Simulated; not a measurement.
# Ir3C6PtMn3, PBE: a self-consistent calculation at fixed positions

Program: an electronic-structure code (development build), plane waves with its own PAW datasets. The cell is a stack of two films. It was generated, and needn't be a real material.

## Input

Lengths are in Å, energies in eV and positions fractional. Keys for the starting density, mixing and convergence are left out.

```yaml
crystal:
  lattice:
    - [3.771255, -0.053431, -0.025174]
    - [0.865486, 3.347966, 0.055476]
    - [-0.086383, 0.226035, 12.810793]
  atoms:
    - { symbol: Ir, position: [0.544424, 0.550821, 0.099498] }
    - { symbol: Ir, position: [0.883001, 0.903607, 0.310159] }
    - { symbol: Ir, position: [0.22713, 0.195152, 0.498858] }
    - { symbol: C, position: [0.88096, 0.872042, 0.143142] }
    - { symbol: C, position: [0.231693, 0.227199, 0.360142] }
    - { symbol: C, position: [0.524398, 0.567717, 0.553224] }
    - { symbol: C, position: [0.246558, 0.203139, 0.060014] }
    - { symbol: C, position: [0.555676, 0.604018, 0.25519] }
    - { symbol: C, position: [0.895987, 0.917796, 0.456743] }
    - { symbol: Pt, position: [0.578268, 0.865913, 0.725845] }
    - { symbol: Mn, position: [0.578011, 0.348026, 0.894227] }
    - { symbol: Mn, position: [0.117424, 0.915137, 0.907882] }
    - { symbol: Mn, position: [0.063478, 0.404757, 0.72543] }
kpoints:
  mp_grid: { grid: [5, 5, 2], shift: [0.5, 0.5, 0.0] }
magnetization:
  spin_polarized: false
scf:
  occupations: { method: fermi_dirac }
  lower_state_search: "off"
hamiltonian:
  pseudopotentials: { kind: paw }
  xc: pbe
basis:
  ecutwfc: 420
```

## Result

- Free energy: -61507.1650 eV per cell, -4731.3204 eV per atom (its zero depends on the PAW datasets)
- Energy extrapolated to zero smearing: -61506.9403 eV per cell
- Valence electrons: 138
- k-points at the start of the run: 26
- Spin: not polarised

Electrons near each atom are the smooth valence density's integral over a sphere (radii in Å: Ir 1.40, C 1.06, Pt 1.40, Mn 1.40). The spheres may overlap, only waves up to 11 Å⁻¹ are summed, and the values aren't ionic charges.

| Atom | Electrons |
|---|---|
| Ir 1 | 16.50 |
| Ir 2 | 16.63 |
| Ir 3 | 16.79 |
| C 4 | 3.63 |
| C 5 | 3.97 |
| C 6 | 3.44 |
| C 7 | 3.61 |
| C 8 | 3.71 |
| C 9 | 4.02 |
| Pt 10 | 17.19 |
| Mn 11 | 14.65 |
| Mn 12 | 14.56 |
| Mn 13 | 14.93 |

Long-wave Fourier components of the smooth valence density, as its integral over the cell times exp(-iG·r), in electrons:

| h k l | d, Å | Re | Im |
|---|---|---|---|
| 0 0 1 | 12.804 | 5.75 | 12.7 |
| 0 0 2 | 6.402 | -7.37 | 10.7 |
| 0 0 3 | 4.268 | -2.80 | -9.26 |
| 1 0 0 | 3.664 | -3.75 | -1.89 |
| 1 0 -1 | 3.543 | -20.8 | 11.1 |
| 1 0 1 | 3.502 | -4.93 | 2.70 |
| 0 1 0 | 3.358 | 4.99 | -0.72 |
| 0 1 1 | 3.277 | -2.76 | 2.55 |
| 0 1 -1 | 3.220 | -17.8 | 9.37 |
| 1 0 -2 | 3.210 | -6.55 | -32.2 |
| 0 0 4 | 3.201 | 3.79 | 6.52 |
| 1 0 2 | 3.151 | -2.78 | -4.48 |
| 0 1 2 | 3.019 | 5.42 | 2.26 |
| 0 1 -2 | 2.931 | -5.43 | -32.8 |

This state isn't known to be the ground state.
